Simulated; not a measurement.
# Sc2Fe4, PBE: a self-consistent calculation at fixed positions

Program: an electronic-structure code (development build), plane waves with its own PAW datasets. The cell is a slab in vacuum. It was generated, and needn't be a real material.

## Input

Lengths are in Å, energies in eV and positions fractional. Keys for the starting density, mixing and convergence are left out.

```yaml
crystal:
  lattice:
    - [5.15366, 0.0, 0.0]
    - [2.656441, -4.39338, 0.0]
    - [0.0, 0.0, 14.910962]
  atoms:
    - { symbol: Sc, position: [0.046448, 0.091246, 0.049361] }
    - { symbol: Sc, position: [0.454999, 0.375504, 0.123138] }
    - { symbol: Fe, position: [0.916428, 0.88654, 0.216461] }
    - { symbol: Fe, position: [0.887971, 0.425094, 0.211935] }
    - { symbol: Fe, position: [0.743, 0.737065, 0.079975] }
    - { symbol: Fe, position: [0.417325, 0.905447, 0.212877] }
kpoints:
  mp_grid: { grid: [4, 4, 1], shift: [0.5, 0.0, 0.0] }
magnetization:
  spin_polarized: false
scf:
  occupations: { method: fermi_dirac }
  lower_state_search: "off"
hamiltonian:
  pseudopotentials: { kind: paw }
  xc: pbe
basis:
  ecutwfc: 420
```

## Result

- Free energy: -22186.7600 eV per cell, -3697.7933 eV per atom (its zero depends on the PAW datasets)
- Energy extrapolated to zero smearing: -22186.4516 eV per cell
- Valence electrons: 86
- k-points at the start of the run: 8
- Spin: not polarised

Electrons near each atom are the smooth valence density's integral over a sphere (radii in Å: Sc 1.40, Fe 1.40). The spheres may overlap, only waves up to 11 Å⁻¹ are summed, and the values aren't ionic charges.

| Atom | Electrons |
|---|---|
| Sc 1 | 9.45 |
| Sc 2 | 9.53 |
| Fe 3 | 15.50 |
| Fe 4 | 15.60 |
| Fe 5 | 15.55 |
| Fe 6 | 15.54 |

Long-wave Fourier components of the smooth valence density, as the integral over the cell of the density times exp(-iG·r), in electrons:

| h k l | d, Å | Re | Im |
|---|---|---|---|
| 0 0 1 | 14.911 | 42.2 | -64.4 |
| 0 0 2 | 7.455 | -24.3 | -48.2 |
| 0 0 3 | 4.970 | -26.6 | 4.98 |
| 1 1 0 | 4.481 | -11.0 | -12.5 |
| 1 0 0 | 4.410 | 9.44 | 17.8 |
| 0 1 0 | 4.393 | 9.19 | 13.6 |
| 1 1 1 | 4.291 | -14.8 | 3.27 |
| 1 1 -1 | 4.291 | 3.45 | -13.8 |
| 1 0 1 | 4.229 | 16.0 | 3.33 |
| 1 0 -1 | 4.229 | -9.33 | 16.5 |
| 0 1 1 | 4.214 | 14.2 | -0.95 |
| 0 1 -1 | 4.214 | -7.82 | 12.3 |
| 1 1 2 | 3.840 | -1.16 | 11.8 |
| 1 1 -2 | 3.840 | 6.73 | -2.96 |

This state isn't known to be the ground state. Spin polarisation was switched off, and a magnetic state may lie much lower.
